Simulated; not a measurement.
# Na2Sb2Mn2, r2SCAN with spin-orbit coupling: a self-consistent calculation at fixed positions

Program: an electronic-structure code (development build), plane waves with its own PAW datasets. The cell is a known structure type with other elements put in, at an estimated volume. It was generated, and needn't be a real material.

## Input

Lengths are in Å, energies in eV and positions fractional. Keys for the starting density, mixing and convergence are left out.

```yaml
crystal:
  lattice:
    - [4.271664, 0.0, 0.0]
    - [0.0, 4.271664, 0.0]
    - [0.0, 0.0, 7.494099]
  atoms:
    - { symbol: Na, position: [0.0, 0.5, 0.656] }
    - { symbol: Na, position: [0.5, 0.0, 0.344] }
    - { symbol: Sb, position: [0.0, 0.5, 0.196] }
    - { symbol: Sb, position: [0.5, 0.0, 0.804] }
    - { symbol: Mn, position: [0.0, 0.0, 0.0] }
    - { symbol: Mn, position: [0.5, 0.5, 0.0] }
kpoints:
  mp_grid: { grid: [4, 4, 3], shift: [0.0, 0.0, 0.5] }
magnetization:
  noncollinear: true
  spin_orbit: true
scf:
  occupations: { method: fermi_dirac }
hamiltonian:
  pseudopotentials: { kind: paw_fr }
  xc: r2scan
basis:
  ecutwfc: 500
```

## Result

- Free energy: -23758.3912 eV per cell, -3959.7319 eV per atom (its zero depends on the PAW datasets)
- Energy extrapolated to zero smearing: -23758.2584 eV per cell
- Valence electrons: 78
- k-points at the start of the run: 12
- Spin: spinor wavefunctions, with every site's spin moment under 0.01 μB

Electrons near each atom are the smooth valence density's integral over a sphere (radii in Å: Na 1.40, Sb 1.40, Mn 1.40). The spheres may overlap, only waves up to 11 Å⁻¹ are summed, and the values aren't ionic charges.

| Atom | Electrons |
|---|---|
| Na 1 | 8.25 |
| Na 2 | 8.25 |
| Sb 3 | 13.34 |
| Sb 4 | 13.34 |
| Mn 5 | 14.50 |
| Mn 6 | 14.50 |

Long-wave Fourier components of the smooth valence density, as its integral over the cell times exp(-iG·r), in electrons:

| h k l | d, Å | Re | Im |
|---|---|---|---|
| 0 0 1 | 7.494 | 27.9 | 0.00 |
| 0 0 2 | 3.747 | 1.49 | 0.00 |
| 0 1 1 | 3.711 | 0.00 | 7.73 |
| 0 1 -1 | 3.711 | 0.00 | -7.73 |
| 1 0 1 | 3.711 | 0.00 | -7.73 |
| 1 0 -1 | 3.711 | 0.00 | 7.73 |
| 1 1 0 | 3.021 | -10.4 | 0.00 |
| 1 -1 0 | 3.021 | -10.4 | 0.00 |
| 0 1 2 | 2.817 | 0.00 | 22.4 |
| 0 1 -2 | 2.817 | 0.00 | -22.4 |
| 1 0 2 | 2.817 | 0.00 | -22.4 |
| 1 0 -2 | 2.817 | 0.00 | 22.4 |
| 1 1 1 | 2.801 | 21.6 | 0.00 |
| 1 1 -1 | 2.801 | 21.6 | 0.00 |

A later search on this cell and these settings reached a lower state, so the state above isn't the ground state.
